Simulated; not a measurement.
# Sb4Ce4Te4, PBE: a self-consistent calculation at fixed positions

Program: an electronic-structure code (development build), plane waves with its own PAW datasets. The cell is strained, with displaced atoms. It was generated, and needn't be a real material.

## Input

Lengths are in Å, energies in eV and positions fractional. Keys for the starting density, mixing and convergence are left out.

```yaml
crystal:
  lattice:
    - [18.389548, 0.021176, 0.006356]
    - [0.00484, 4.209403, -0.001583]
    - [0.001457, -0.001588, 4.212084]
  atoms:
    - { symbol: Sb, position: [0.499342, 0.756808, 0.23304] }
    - { symbol: Sb, position: [2.0e-05, 0.262278, 0.732536] }
    - { symbol: Sb, position: [0.998519, 0.743014, 0.27243] }
    - { symbol: Sb, position: [0.498866, 0.254998, 0.760765] }
    - { symbol: Ce, position: [0.360733, 0.253347, 0.266988] }
    - { symbol: Ce, position: [0.137305, 0.749554, 0.767843] }
    - { symbol: Ce, position: [0.863809, 0.243445, 0.230226] }
    - { symbol: Ce, position: [0.638337, 0.761936, 0.731684] }
    - { symbol: Te, position: [0.186768, 0.246432, 0.267506] }
    - { symbol: Te, position: [0.313399, 0.755268, 0.753302] }
    - { symbol: Te, position: [0.685855, 0.251856, 0.222417] }
    - { symbol: Te, position: [0.812533, 0.757541, 0.737673] }
kpoints:
  mp_grid: { grid: [1, 4, 4], shift: [0.0, 0.5, 0.0] }
magnetization:
  spin_polarized: false
scf:
  occupations: { method: fermi_dirac }
  lower_state_search: "off"
hamiltonian:
  pseudopotentials: { kind: paw }
  xc: pbe
basis:
  ecutwfc: 420
```

## Result

- Free energy: -80173.2868 eV per cell, -6681.1072 eV per atom (its zero depends on the PAW datasets)
- Energy extrapolated to zero smearing: -80172.8652 eV per cell
- Valence electrons: 172
- k-points at the start of the run: 8
- Spin: not polarised

Electrons near each atom are the smooth valence density's integral over a sphere (radii in Å: Sb 1.40, Ce 1.40, Te 1.40). The spheres may overlap, only waves up to 11 Å⁻¹ are summed, and the values aren't ionic charges.

| Atom | Electrons |
|---|---|
| Sb 1 | 13.21 |
| Sb 2 | 13.24 |
| Sb 3 | 13.24 |
| Sb 4 | 13.21 |
| Ce 5 | 9.38 |
| Ce 6 | 9.37 |
| Ce 7 | 9.37 |
| Ce 8 | 9.37 |
| Te 9 | 14.27 |
| Te 10 | 14.27 |
| Te 11 | 14.27 |
| Te 12 | 14.26 |

Long-wave Fourier components of the smooth valence density, as the integral over the cell of the density times exp(-iG·r), in electrons:

| h k l | d, Å | Re | Im |
|---|---|---|---|
| 1 0 0 | 18.390 | 0.07 | -0.13 |
| 2 0 0 | 9.195 | 7.34 | 0.39 |
| 3 0 0 | 6.130 | 0.54 | 0.24 |
| 4 0 0 | 4.597 | 16.3 | 0.98 |
| 0 0 1 | 4.212 | -0.67 | 0.29 |
| 0 1 0 | 4.209 | 0.53 | -0.02 |
| 1 0 1 | 4.106 | -4.45 | 1.90 |
| 1 1 0 | 4.105 | -1.59 | 0.50 |
| 1 0 -1 | 4.105 | -4.23 | 2.10 |
| 1 -1 0 | 4.101 | -1.02 | 0.55 |
| 2 1 0 | 3.831 | -9.14 | 0.09 |
| 2 0 1 | 3.830 | -7.67 | -1.09 |
| 2 0 -1 | 3.828 | 6.06 | -0.63 |
| 2 -1 0 | 3.824 | 5.21 | 0.36 |

This state isn't known to be the ground state. Spin polarisation was switched off, and a magnetic state may lie much lower.
